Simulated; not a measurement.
# Sn3Rh3Ho3, r2SCAN +U: a self-consistent calculation at fixed positions

Program: an electronic-structure code (development build), plane waves with its own PAW datasets. The cell is strained, with displaced atoms. It was generated, and needn't be a real material.

## Input

Lengths are in Å, energies in eV and positions fractional. Keys for the starting density, mixing and convergence are left out.

```yaml
crystal:
  lattice:
    - [3.692402, 6.381489, 0.06533]
    - [-3.757701, 6.419189, 0.016447]
    - [0.024432, 0.023597, 3.654796]
  atoms:
    - { symbol: Sn, position: [0.723508, 0.265649, 0.48221] }
    - { symbol: Sn, position: [0.271318, 0.009275, 0.519452] }
    - { symbol: Sn, position: [0.98099, 0.733708, 0.508019] }
    - { symbol: Rh, position: [0.017462, 0.995357, 0.991223], spin: 1.0 }
    - { symbol: Ho, position: [0.374098, 0.617877, 0.998577], spin: -4.0 }
    - { symbol: Ho, position: [0.613931, 0.987685, 0.007493], spin: 4.0 }
    - { symbol: Ho, position: [0.964532, 0.409886, 0.986066], spin: -4.0 }
    - { symbol: Rh, position: [0.3147, 0.330302, 0.490907], spin: 1.0 }
    - { symbol: Rh, position: [0.664596, 0.672989, 0.496232], spin: -1.0 }
kpoints:
  mp_grid: { grid: [3, 3, 5], shift: [0.0, 0.0, 0.0] }
magnetization:
  spin_polarized: true
scf:
  occupations: { method: fermi_dirac }
hamiltonian:
  pseudopotentials: { kind: paw }
  xc: r2scan
  hubbard:
    projectors: all-electron-ortho-atomic
    sites: [{ species: Ho, l: f, u_eff: 7.29 }]
basis:
  ecutwfc: 500
```

## Result

- Free energy: -71364.6101 eV per cell, -7929.4011 eV per atom (its zero depends on the PAW datasets)
- Energy extrapolated to zero smearing: -71364.5459 eV per cell
- Valence electrons: 156
- k-points at the start of the run: 23
- Spin: collinear
- Total spin moment of the cell: about -4.1 μB

Electrons near each atom are the smooth valence density's integral over a sphere (radii in Å: Sn 1.40, Rh 1.40, Ho 1.40). The spheres may overlap, only waves up to 11 Å⁻¹ are summed, and the values aren't ionic charges. The spin moments are the program's own, from other spheres that don't overlap.

| Atom | Electrons | Spin moment, μB |
|---|---|---|
| Sn 1 | 12.48 | 0.00 |
| Sn 2 | 12.59 | 0.00 |
| Sn 3 | 12.58 | 0.00 |
| Rh 4 | 16.55 | 0.00 |
| Ho 5 | 18.88 | -4.06 |
| Ho 6 | 18.94 | 4.06 |
| Ho 7 | 18.95 | -4.06 |
| Rh 8 | 16.42 | 0.03 |
| Rh 9 | 16.57 | 0.03 |

Long-wave Fourier components of the smooth valence density, as its integral over the cell times exp(-iG·r), in electrons:

| h k l | d, Å | Re | Im |
|---|---|---|---|
| 0 1 0 | 6.467 | -0.39 | 3.88 |
| 1 0 0 | 6.410 | 0.81 | 1.89 |
| 1 1 0 | 6.400 | -4.49 | -2.59 |
| 1 -1 0 | 3.725 | 3.06 | 9.72 |
| 1 2 0 | 3.719 | 4.21 | 11.3 |
| 2 1 0 | 3.686 | 7.41 | -17.2 |
| 0 0 1 | 3.654 | 4.42 | 1.01 |
| 0 2 0 | 3.234 | 11.5 | 0.80 |
| 2 0 0 | 3.205 | 4.10 | 3.44 |
| 2 2 0 | 3.200 | 13.9 | -0.01 |
| 1 0 1 | 3.199 | 10.8 | 3.77 |
| 1 1 1 | 3.191 | 14.4 | -1.93 |
| 0 1 -1 | 3.188 | 8.21 | 3.30 |
| 0 1 1 | 3.175 | 6.07 | 4.06 |

This state isn't known to be the ground state. An open f shell has many self-consistent states, and a run often ends in a higher one.
